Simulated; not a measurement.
# O6CaBa2W, a composed functional: a self-consistent calculation at fixed positions

Program: an electronic-structure code (development build), plane waves with its own PAW datasets. The cell is a slab in vacuum. It was generated, and needn't be a real material.

## Input

Lengths are in Å, energies in eV and positions fractional. Keys for the starting density, mixing and convergence are left out.

```yaml
crystal:
  lattice:
    - [5.754325, 0.0, 0.0]
    - [0.203882, 5.765627, 0.0]
    - [0.0, 0.0, 19.47842714]
  atoms:
    - { symbol: O, position: [0.664981, 0.620762, 0.55611738] }
    - { symbol: O, position: [0.590968, 0.170819, 0.55220094] }
    - { symbol: O, position: [0.085671, 0.194048, 0.54903505] }
    - { symbol: O, position: [0.178039, 0.684245, 0.54942477] }
    - { symbol: Ca, position: [0.91612, 0.911871, 0.55425844] }
    - { symbol: Ba, position: [0.880737, 0.434914, 0.4539182] }
    - { symbol: Ba, position: [0.368077, 0.901888, 0.4525779] }
    - { symbol: W, position: [0.38314, 0.389373, 0.5636198] }
    - { symbol: O, position: [0.370608, 0.362506, 0.46154287] }
    - { symbol: O, position: [0.864179, 0.881264, 0.4363802] }
kpoints:
  mp_grid: { grid: [3, 3, 1], shift: [0.0, 0.5, 0.0] }
magnetization:
  spin_polarized: false
scf:
  occupations: { method: fermi_dirac }
  lower_state_search: "off"
hamiltonian:
  pseudopotentials: { kind: paw }
  xc: { exchange: { pbe: 0.44, slater: 0.56 }, correlation: lyp }
efield:
  axis: 3
  dipole_correction: true
basis:
  ecutwfc: 420
```

## Result

- Free energy: -26936.8628 eV per cell, -2693.6863 eV per atom (its zero depends on the PAW datasets)
- Energy extrapolated to zero smearing: -26936.8514 eV per cell
- Valence electrons: 80
- k-points at the start of the run: 5
- Spin: not polarised

Electrons near each atom are the smooth valence density's integral over a sphere (radii in Å: O 0.95, Ca 1.40, Ba 1.40, W 1.40). The spheres may overlap, only waves up to 11 Å⁻¹ are summed, and the values aren't ionic charges.

| Atom | Electrons |
|---|---|
| O 1 | 5.56 |
| O 2 | 5.79 |
| O 3 | 5.67 |
| O 4 | 5.69 |
| Ca 5 | 9.27 |
| Ba 6 | 7.40 |
| Ba 7 | 7.37 |
| W 8 | 12.98 |
| O 9 | 5.59 |
| O 10 | 5.50 |

Long-wave Fourier components of the smooth valence density, as the integral over the cell of the density times exp(-iG·r), in electrons:

| h k l | d, Å | Re | Im |
|---|---|---|---|
| 0 0 1 | 19.478 | -74.5 | 6.89 |
| 0 0 2 | 9.739 | 59.3 | -12.6 |
| 0 0 3 | 6.493 | -38.0 | 16.2 |
| 0 1 0 | 5.766 | -3.44 | -2.94 |
| 1 0 0 | 5.751 | -0.98 | -3.38 |
| 0 1 1 | 5.529 | 5.66 | 0.53 |
| 0 1 -1 | 5.529 | 0.78 | 5.19 |
| 1 0 1 | 5.515 | 2.74 | 1.54 |
| 1 0 -1 | 5.515 | -1.01 | 5.08 |
| 0 1 2 | 4.961 | -6.82 | 1.27 |
| 0 1 -2 | 4.961 | 1.54 | -6.55 |
| 1 0 2 | 4.952 | -3.74 | -0.21 |
| 1 0 -2 | 4.952 | 2.61 | -5.99 |
| 0 0 4 | 4.870 | 15.1 | -17.2 |

This state isn't known to be the ground state.
